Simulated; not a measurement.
# Pt2Mn2As2S4, PBEsol +U: a self-consistent calculation at fixed positions

Program: an electronic-structure code (development build), plane waves with its own PAW datasets. The cell is a known structure type with other elements put in, at an estimated volume. It was generated, and needn't be a real material.

## Input

Lengths are in Å, energies in eV and positions fractional. Keys for the starting density, mixing and convergence are left out.

```yaml
crystal:
  lattice:
    - [-5.82462582, 0.0, 0.0]
    - [0.0, 0.0, 3.73843037]
    - [0.0, 7.90086718, 1.86921469]
  atoms:
    - { symbol: Pt, position: [0.75, 0.873, 0.36] }
    - { symbol: Pt, position: [0.25, 0.233, 0.64] }
    - { symbol: Mn, position: [0.751, 0.598, 0.908], spin: 4.5 }
    - { symbol: Mn, position: [0.251, 0.506, 0.092], spin: -4.5 }
    - { symbol: As, position: [0.133, 0.822, 0.46] }
    - { symbol: As, position: [0.633, 0.282, 0.54] }
    - { symbol: S, position: [0.35, 0.634, 0.832] }
    - { symbol: S, position: [0.85, 0.466, 0.168] }
    - { symbol: S, position: [0.35, 0.934, 0.232] }
    - { symbol: S, position: [0.85, 0.166, 0.768] }
kpoints:
  mp_grid: { grid: [3, 5, 3], shift: [0.0, 0.0, 0.5] }
magnetization:
  spin_polarized: true
scf:
  occupations: { method: fermi_dirac }
  lower_state_search: "off"
hamiltonian:
  pseudopotentials: { kind: paw }
  xc: pbesol
  hubbard:
    projectors: all-electron-ortho-atomic
    sites: [{ species: Mn, l: d, u_eff: 5.44 }]
basis:
  ecutwfc: 420
```

## Result

- Free energy: -45670.2590 eV per cell, -4567.0259 eV per atom (its zero depends on the PAW datasets)
- Energy extrapolated to zero smearing: -45670.1955 eV per cell
- Valence electrons: 120
- k-points at the start of the run: 23
- Spin: collinear
- Total spin moment of the cell: about 0.0 μB

Electrons near each atom are the smooth valence density's integral over a sphere (radii in Å: Pt 1.40, Mn 1.40, As 1.40, S 1.32). The spheres may overlap, only waves up to 11 Å⁻¹ are summed, and the values aren't ionic charges. The spin moments are the program's own, from other spheres that don't overlap.

| Atom | Electrons | Spin moment, μB |
|---|---|---|
| Pt 1 | 17.26 | -0.03 |
| Pt 2 | 17.26 | 0.03 |
| Mn 3 | 14.65 | 3.86 |
| Mn 4 | 14.65 | -3.86 |
| As 5 | 14.50 | 0.00 |
| As 6 | 14.50 | 0.00 |
| S 7 | 5.63 | 0.02 |
| S 8 | 5.63 | -0.02 |
| S 9 | 5.68 | 0.02 |
| S 10 | 5.68 | -0.02 |

Long-wave Fourier components of the smooth valence density, as its integral over the cell times exp(-iG·r), in electrons:

| h k l | d, Å | Re | Im |
|---|---|---|---|
| 0 0 1 | 7.901 | -18.3 | 0.00 |
| 1 0 1 | 4.688 | 3.13 | -3.52 |
| 1 0 -1 | 4.688 | -3.13 | 3.52 |
| 0 0 2 | 3.950 | 14.0 | 0.00 |
| 0 1 0 | 3.638 | -8.78 | 2.89 |
| 0 1 1 | 3.638 | -8.78 | 2.89 |
| 1 0 2 | 3.269 | -32.2 | 4.69 |
| 1 0 -2 | 3.269 | 32.2 | -4.69 |
| 1 1 0 | 3.086 | -2.39 | 11.4 |
| 1 -1 0 | 3.086 | 8.79 | -7.21 |
| 1 1 1 | 3.086 | 2.39 | -11.4 |
| 1 -1 -1 | 3.086 | -8.79 | 7.21 |
| 0 1 -1 | 3.049 | -42.8 | 14.6 |
| 0 1 2 | 3.049 | -42.8 | 14.6 |

This state isn't known to be the ground state.
